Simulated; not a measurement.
# Fe2Os4S4, r2SCAN: a self-consistent calculation at fixed positions

Program: an electronic-structure code (development build), plane waves with its own PAW datasets. The cell is a known structure type with other elements put in, at an estimated volume. It was generated, and needn't be a real material.

## Input

Lengths are in Å, energies in eV and positions fractional. Keys for the starting density, mixing and convergence are left out.

```yaml
crystal:
  lattice:
    - [3.83168007, 0.0, 0.0]
    - [-1.91583954, 3.31833399, 0.0]
    - [0.0, 0.0, 12.56958836]
  atoms:
    - { symbol: Fe, position: [0.0, 0.0, 0.0], spin: 4.0 }
    - { symbol: Fe, position: [0.0, 0.0, 0.5], spin: 4.0 }
    - { symbol: Os, position: [0.3333, 0.6667, 0.31125], spin: 2.0 }
    - { symbol: Os, position: [0.3333, 0.6667, 0.81125], spin: 2.0 }
    - { symbol: Os, position: [0.6667, 0.3333, 0.18875], spin: 2.0 }
    - { symbol: Os, position: [0.6667, 0.3333, 0.68875], spin: 2.0 }
    - { symbol: S, position: [0.3333, 0.6667, 0.12645] }
    - { symbol: S, position: [0.3333, 0.6667, 0.62645] }
    - { symbol: S, position: [0.6667, 0.3333, 0.37355] }
    - { symbol: S, position: [0.6667, 0.3333, 0.87355] }
kpoints:
  mp_grid: { grid: [5, 5, 2], shift: [0.0, 0.0, 0.0] }
magnetization:
  spin_polarized: true
scf:
  occupations: { method: fermi_dirac }
hamiltonian:
  pseudopotentials: { kind: paw }
  xc: r2scan
basis:
  ecutwfc: 500
```

## Result

- Free energy: -58179.4796 eV per cell, -5817.9480 eV per atom (its zero depends on the PAW datasets)
- Energy extrapolated to zero smearing: -58179.3223 eV per cell
- Valence electrons: 120
- k-points at the start of the run: 18
- Spin: collinear
- Total spin moment of the cell: about 5.8 μB

Electrons near each atom are the smooth valence density's integral over a sphere (radii in Å: Fe 1.40, Os 1.40, S 1.32). The spheres may overlap, only waves up to 11 Å⁻¹ are summed, and the values aren't ionic charges. The spin moments are the program's own, from other spheres that don't overlap.

| Atom | Electrons | Spin moment, μB |
|---|---|---|
| Fe 1 | 15.00 | 3.16 |
| Fe 2 | 15.00 | 3.16 |
| Os 3 | 15.24 | -0.09 |
| Os 4 | 15.24 | -0.09 |
| Os 5 | 15.24 | -0.09 |
| Os 6 | 15.24 | -0.09 |
| S 7 | 5.87 | 0.02 |
| S 8 | 5.87 | 0.02 |
| S 9 | 5.87 | 0.02 |
| S 10 | 5.87 | 0.02 |

Long-wave Fourier components of the smooth valence density, as its integral over the cell times exp(-iG·r), in electrons:

| h k l | d, Å | Re | Im |
|---|---|---|---|
| 0 0 2 | 6.285 | -11.2 | 0.00 |
| 0 1 0 | 3.318 | -2.00 | 0.00 |
| 1 0 0 | 3.318 | -2.00 | 0.00 |
| 1 -1 0 | 3.318 | -1.98 | 0.00 |
| 0 0 4 | 3.142 | 13.6 | 0.00 |
| 0 1 2 | 2.934 | 22.3 | 0.00 |
| 0 1 -2 | 2.934 | 48.3 | 0.00 |
| 1 0 2 | 2.934 | 48.3 | 0.00 |
| 1 0 -2 | 2.934 | 22.3 | 0.00 |
| 1 -1 2 | 2.934 | 22.4 | 0.00 |
| 1 -1 -2 | 2.934 | 48.3 | 0.00 |
| 0 1 4 | 2.282 | 43.3 | 0.00 |
| 0 1 -4 | 2.282 | -0.99 | 0.00 |
| 1 0 4 | 2.282 | -0.99 | 0.00 |

This state isn't known to be the ground state.
